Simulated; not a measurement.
# Be2Li2S2, PBE: a self-consistent calculation at fixed positions

Program: an electronic-structure code (development build), plane waves with its own PAW datasets. The cell is a known structure type with other elements put in, at an estimated volume. It was generated, and needn't be a real material.

## Input

Lengths are in Å, energies in eV and positions fractional. Keys for the starting density, mixing and convergence are left out.

```yaml
crystal:
  lattice:
    - [3.88843, 0.0, 0.0]
    - [-1.944215, 3.367479, 0.0]
    - [0.0, 0.0, 6.308168]
  atoms:
    - { symbol: Be, position: [0.3333, 0.6667, 0.0] }
    - { symbol: Be, position: [0.6666, 0.3333, 0.5] }
    - { symbol: Li, position: [0.0, 0.0, 0.159] }
    - { symbol: Li, position: [0.0, 0.0, 0.659] }
    - { symbol: S, position: [0.3333, 0.6667, 0.391] }
    - { symbol: S, position: [0.6666, 0.3333, 0.891] }
kpoints:
  mp_grid: { grid: [5, 5, 3], shift: [0.0, 0.0, 0.0] }
magnetization:
  spin_polarized: false
scf:
  occupations: { method: fermi_dirac }
  lower_state_search: "off"
hamiltonian:
  pseudopotentials: { kind: paw }
  xc: pbe
basis:
  ecutwfc: 420
```

## Result

- Free energy: -2399.9684 eV per cell, -399.9947 eV per atom (its zero depends on the PAW datasets)
- Energy extrapolated to zero smearing: -2399.9148 eV per cell
- Valence electrons: 22
- k-points at the start of the run: 24
- Spin: not polarised

Electrons near each atom are the smooth valence density's integral over a sphere (radii in Å: Be 1.31, Li 1.40, S 1.32). The spheres may overlap, only waves up to 11 Å⁻¹ are summed, and the values aren't ionic charges.

| Atom | Electrons |
|---|---|
| Be 1 | 1.74 |
| Be 2 | 1.74 |
| Li 3 | 2.81 |
| Li 4 | 2.81 |
| S 5 | 5.31 |
| S 6 | 5.31 |

Long-wave Fourier components of the smooth valence density, as its integral over the cell times exp(-iG·r), in electrons:

| h k l | d, Å | Re | Im |
|---|---|---|---|
| 1 0 0 | 3.368 | 0.13 | 0.00 |
| 1 -1 0 | 3.368 | 0.13 | 0.00 |
| 0 1 0 | 3.368 | 0.13 | 0.00 |
| 0 0 2 | 3.154 | 0.74 | 2.04 |
| 1 0 1 | 2.971 | -2.79 | 2.58 |
| 1 0 -1 | 2.971 | 2.79 | 2.58 |
| 1 -1 1 | 2.971 | 2.79 | -2.58 |
| 1 -1 -1 | 2.971 | -2.79 | -2.58 |
| 0 1 1 | 2.971 | 2.79 | -2.58 |
| 0 1 -1 | 2.971 | -2.79 | -2.58 |
| 1 0 2 | 2.302 | -1.72 | -4.23 |
| 1 0 -2 | 2.302 | -1.72 | 4.23 |
| 1 -1 2 | 2.302 | -1.72 | -4.23 |
| 1 -1 -2 | 2.302 | -1.72 | 4.23 |

This state isn't known to be the ground state.
